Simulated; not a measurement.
# Fe2NiMoO6, PBE +U: a self-consistent calculation at fixed positions

Program: an electronic-structure code (development build), plane waves with its own PAW datasets. The cell is a known structure type with other elements put in, at an estimated volume. It was generated, and needn't be a real material.

## Input

Lengths are in Å, energies in eV and positions fractional. Keys for the starting density, mixing and convergence are left out.

```yaml
crystal:
  lattice:
    - [0.0, 3.508985, 3.508985]
    - [3.508985, 0.0, 3.508985]
    - [3.508985, 3.508985, 0.0]
  atoms:
    - { symbol: Fe, position: [0.25, 0.25, 0.25], spin: 4.0 }
    - { symbol: Fe, position: [0.75, 0.75, 0.75], spin: 4.0 }
    - { symbol: Ni, position: [0.0, 0.0, 0.0], spin: 2.0 }
    - { symbol: Mo, position: [0.5, 0.5, 0.5], spin: 2.0 }
    - { symbol: O, position: [0.7395, 0.2605, 0.2605] }
    - { symbol: O, position: [0.2605, 0.7395, 0.2605] }
    - { symbol: O, position: [0.2605, 0.7395, 0.7395] }
    - { symbol: O, position: [0.7395, 0.2605, 0.7395] }
    - { symbol: O, position: [0.2605, 0.2605, 0.7395] }
    - { symbol: O, position: [0.7395, 0.7395, 0.2605] }
kpoints:
  mp_grid: { grid: [5, 5, 5], shift: [0.0, 0.0, 0.0] }
magnetization:
  spin_polarized: true
scf:
  occupations: { method: fermi_dirac }
hamiltonian:
  pseudopotentials: { kind: paw }
  xc: pbe
  hubbard:
    projectors: all-electron-ortho-atomic
    sites:
      - { species: Fe, l: d, u: 6.18, j: 0.45 }
      - { species: Mo, l: d, u: 4.78, j: 0.65 }
      - { species: Ni, l: d, u: 3.55, j: 0.47 }
    double_counting: amf
basis:
  ecutwfc: 420
```

## Result

- Free energy: -23155.6570 eV per cell, -2315.5657 eV per atom (its zero depends on the PAW datasets)
- Energy extrapolated to zero smearing: -23155.6293 eV per cell
- Valence electrons: 100
- k-points at the start of the run: 63 (the crystal's symmetry wasn't imposed)
- Spin: collinear
- Total spin moment of the cell: about 1.9 μB

Electrons near each atom are the smooth valence density's integral over a sphere (radii in Å: Fe 1.40, Ni 1.38, Mo 1.40, O 0.95). The spheres may overlap, only waves up to 11 Å⁻¹ are summed, and the values aren't ionic charges. The spin moments are the program's own, from other spheres that don't overlap.

| Atom | Electrons | Spin moment, μB |
|---|---|---|
| Fe 1 | 14.73 | 0.00 |
| Fe 2 | 14.73 | 0.00 |
| Ni 3 | 19.78 | 1.49 |
| Mo 4 | 17.78 | 0.04 |
| O 5 | 6.07 | 0.09 |
| O 6 | 6.07 | 0.05 |
| O 7 | 6.07 | 0.02 |
| O 8 | 6.07 | 0.05 |
| O 9 | 6.07 | 0.05 |
| O 10 | 6.07 | 0.05 |

Long-wave Fourier components of the smooth valence density, as its integral over the cell times exp(-iG·r), in electrons:

| h k l | d, Å | Re | Im |
|---|---|---|---|
| 0 0 1 | 4.052 | 3.41 | 0.00 |
| 0 1 0 | 4.052 | 3.41 | 0.00 |
| 1 0 0 | 4.052 | 3.41 | 0.00 |
| 1 1 1 | 4.052 | 3.41 | 0.00 |
| 0 1 1 | 3.509 | 8.79 | 0.00 |
| 1 0 1 | 3.509 | 8.84 | 0.00 |
| 1 1 0 | 3.509 | 8.84 | 0.00 |
| 0 1 -1 | 2.481 | 30.5 | 0.00 |
| 1 0 -1 | 2.481 | 30.6 | 0.00 |
| 1 1 2 | 2.481 | 30.6 | 0.00 |
| 1 2 1 | 2.481 | 30.6 | 0.00 |
| 1 -1 0 | 2.481 | 30.6 | 0.00 |
| 2 1 1 | 2.481 | 30.5 | 0.00 |
| 0 1 2 | 2.116 | 6.56 | 0.00 |

This state isn't known to be the ground state.
